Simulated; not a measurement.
# H8Hf2Ga2, PBE: a self-consistent calculation at fixed positions

Program: an electronic-structure code (development build), plane waves with its own PAW datasets. The cell is a known structure type with other elements put in, at an estimated volume. It was generated, and needn't be a real material.

## Input

Lengths are in Å, energies in eV and positions fractional. Keys for the starting density, mixing and convergence are left out.

```yaml
crystal:
  lattice:
    - [3.498124, 3.216005, 0.0]
    - [3.498124, -3.216005, 0.0]
    - [0.0, 0.0, -7.017861]
  atoms:
    - { symbol: H, position: [0.1744, 0.1998, 0.75] }
    - { symbol: H, position: [0.8256, 0.8002, 0.25] }
    - { symbol: H, position: [0.1998, 0.1744, 0.25] }
    - { symbol: H, position: [0.8002, 0.8256, 0.75] }
    - { symbol: H, position: [0.6911, 0.3089, 0.572] }
    - { symbol: H, position: [0.3089, 0.6911, 0.072] }
    - { symbol: H, position: [0.3089, 0.6911, 0.428] }
    - { symbol: H, position: [0.6911, 0.3089, 0.928] }
    - { symbol: Hf, position: [0.3534, 0.6466, 0.75] }
    - { symbol: Hf, position: [0.6466, 0.3534, 0.25] }
    - { symbol: Ga, position: [0.839, 0.161, 0.75] }
    - { symbol: Ga, position: [0.161, 0.839, 0.25] }
kpoints:
  mp_grid: { grid: [4, 4, 3], shift: [0.5, 0.5, 0.0] }
magnetization:
  spin_polarized: false
scf:
  occupations: { method: gaussian, width: 0.1722 }
  lower_state_search: "off"
hamiltonian:
  pseudopotentials: { kind: paw }
  xc: pbe
basis:
  ecutwfc: 420
```

## Result

- Free energy: -39128.9915 eV per cell, -3260.7493 eV per atom (its zero depends on the PAW datasets)
- Energy extrapolated to zero smearing: -39128.9348 eV per cell
- Valence electrons: 86
- k-points at the start of the run: 12
- Spin: not polarised

Electrons near each atom are the smooth valence density's integral over a sphere (radii in Å: H 0.66, Hf 1.40, Ga 1.40). The spheres may overlap, only waves up to 11 Å⁻¹ are summed, and the values aren't ionic charges.

| Atom | Electrons |
|---|---|
| H 1 | 0.65 |
| H 2 | 0.65 |
| H 3 | 0.65 |
| H 4 | 0.65 |
| H 5 | 0.68 |
| H 6 | 0.68 |
| H 7 | 0.68 |
| H 8 | 0.68 |
| Hf 9 | 23.65 |
| Hf 10 | 23.65 |
| Ga 11 | 12.53 |
| Ga 12 | 12.53 |

Long-wave Fourier components of the smooth valence density, as its integral over the cell times exp(-iG·r), in electrons:

| h k l | d, Å | Re | Im |
|---|---|---|---|
| 0 1 0 | 4.735 | -14.3 | 0.00 |
| 1 0 0 | 4.735 | -14.3 | 0.00 |
| 0 1 1 | 3.925 | -13.0 | 0.00 |
| 0 1 -1 | 3.925 | 13.0 | 0.00 |
| 1 0 1 | 3.925 | 13.0 | 0.00 |
| 1 0 -1 | 3.925 | -13.0 | 0.00 |
| 0 0 2 | 3.509 | -58.5 | 0.00 |
| 1 1 0 | 3.498 | 58.1 | 0.00 |
| 1 -1 0 | 3.216 | -17.0 | 0.00 |
| 1 -1 1 | 2.924 | -48.5 | 0.00 |
| 1 -1 -1 | 2.924 | 48.5 | 0.00 |
| 0 1 2 | 2.819 | 9.22 | 0.00 |
| 0 1 -2 | 2.819 | 9.22 | 0.00 |
| 1 0 2 | 2.819 | 9.22 | 0.00 |

This state isn't known to be the ground state.
